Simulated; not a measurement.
# Sr4MnF4C3Cl2, r2SCAN: a self-consistent calculation at fixed positions

Program: an electronic-structure code (development build), plane waves with its own PAW datasets. The cell is a stack of two films. It was generated, and needn't be a real material.

## Input

Lengths are in Å, energies in eV and positions fractional. Keys for the starting density, mixing and convergence are left out.

```yaml
crystal:
  lattice:
    - [6.944244, -0.014781, 0.014115]
    - [0.523873, 3.896897, -0.016289]
    - [0.017832, -0.039118, 8.867901]
  atoms:
    - { symbol: Sr, position: [0.358801, 0.13799, 0.168404] }
    - { symbol: Sr, position: [0.830333, 0.410548, 0.283906] }
    - { symbol: Mn, position: [0.012238, 0.808381, 0.031042] }
    - { symbol: F, position: [0.012607, 0.313953, 0.032086] }
    - { symbol: F, position: [0.098554, 0.77378, 0.223385] }
    - { symbol: F, position: [0.725813, 0.966501, 0.092702] }
    - { symbol: F, position: [0.468683, 0.575207, 0.361151] }
    - { symbol: C, position: [0.514322, 0.512683, 0.607495] }
    - { symbol: C, position: [0.455129, 0.011496, 0.908061] }
    - { symbol: C, position: [0.438367, 0.510868, 0.474873] }
    - { symbol: Cl, position: [0.853562, 0.511991, 0.894296] }
    - { symbol: Cl, position: [0.106542, 0.001354, 0.62161] }
    - { symbol: Sr, position: [0.266031, 0.518204, 0.835249] }
    - { symbol: Sr, position: [0.705161, 0.003119, 0.684002] }
kpoints:
  mp_grid: { grid: [3, 5, 2], shift: [0.0, 0.5, 0.0] }
magnetization:
  spin_polarized: false
scf:
  occupations: { method: fermi_dirac }
  lower_state_search: "off"
hamiltonian:
  pseudopotentials: { kind: paw }
  xc: r2scan
basis:
  ecutwfc: 500
```

## Result

- Free energy: -24278.2769 eV per cell, -1734.1626 eV per atom (its zero depends on the PAW datasets)
- Energy extrapolated to zero smearing: -24278.1483 eV per cell
- Valence electrons: 109
- k-points at the start of the run: 16
- Spin: not polarised

Electrons near each atom are the smooth valence density's integral over a sphere (radii in Å: Sr 1.40, Mn 1.40, F 0.96, C 1.06, Cl 1.28). The spheres may overlap, only waves up to 11 Å⁻¹ are summed, and the values aren't ionic charges.

| Atom | Electrons |
|---|---|
| Sr 1 | 8.18 |
| Sr 2 | 7.99 |
| Mn 3 | 15.55 |
| F 4 | 6.93 |
| F 5 | 6.81 |
| F 6 | 6.71 |
| F 7 | 7.29 |
| C 8 | 4.25 |
| C 9 | 3.44 |
| C 10 | 6.37 |
| Cl 11 | 6.79 |
| Cl 12 | 6.26 |
| Sr 13 | 8.32 |
| Sr 14 | 8.21 |

Long-wave Fourier components of the smooth valence density, as its integral over the cell times exp(-iG·r), in electrons:

| h k l | d, Å | Re | Im |
|---|---|---|---|
| 0 0 1 | 8.868 | 23.6 | -7.55 |
| 1 0 0 | 6.884 | 12.0 | -0.70 |
| 1 0 1 | 5.452 | 22.5 | -4.63 |
| 1 0 -1 | 5.424 | 23.4 | 3.59 |
| 0 0 2 | 4.434 | 2.19 | -10.6 |
| 0 1 0 | 3.898 | -0.11 | 8.95 |
| 1 0 2 | 3.736 | 12.6 | -9.01 |
| 1 0 -2 | 3.719 | 6.17 | 10.1 |
| 1 1 0 | 3.600 | 7.25 | 12.6 |
| 0 1 -1 | 3.580 | 6.09 | 2.74 |
| 0 1 1 | 3.557 | 10.4 | 5.88 |
| 2 0 0 | 3.442 | 11.2 | 2.88 |
| 1 1 -1 | 3.342 | -11.9 | 14.0 |
| 1 1 1 | 3.330 | -17.8 | 8.32 |

This state isn't known to be the ground state.
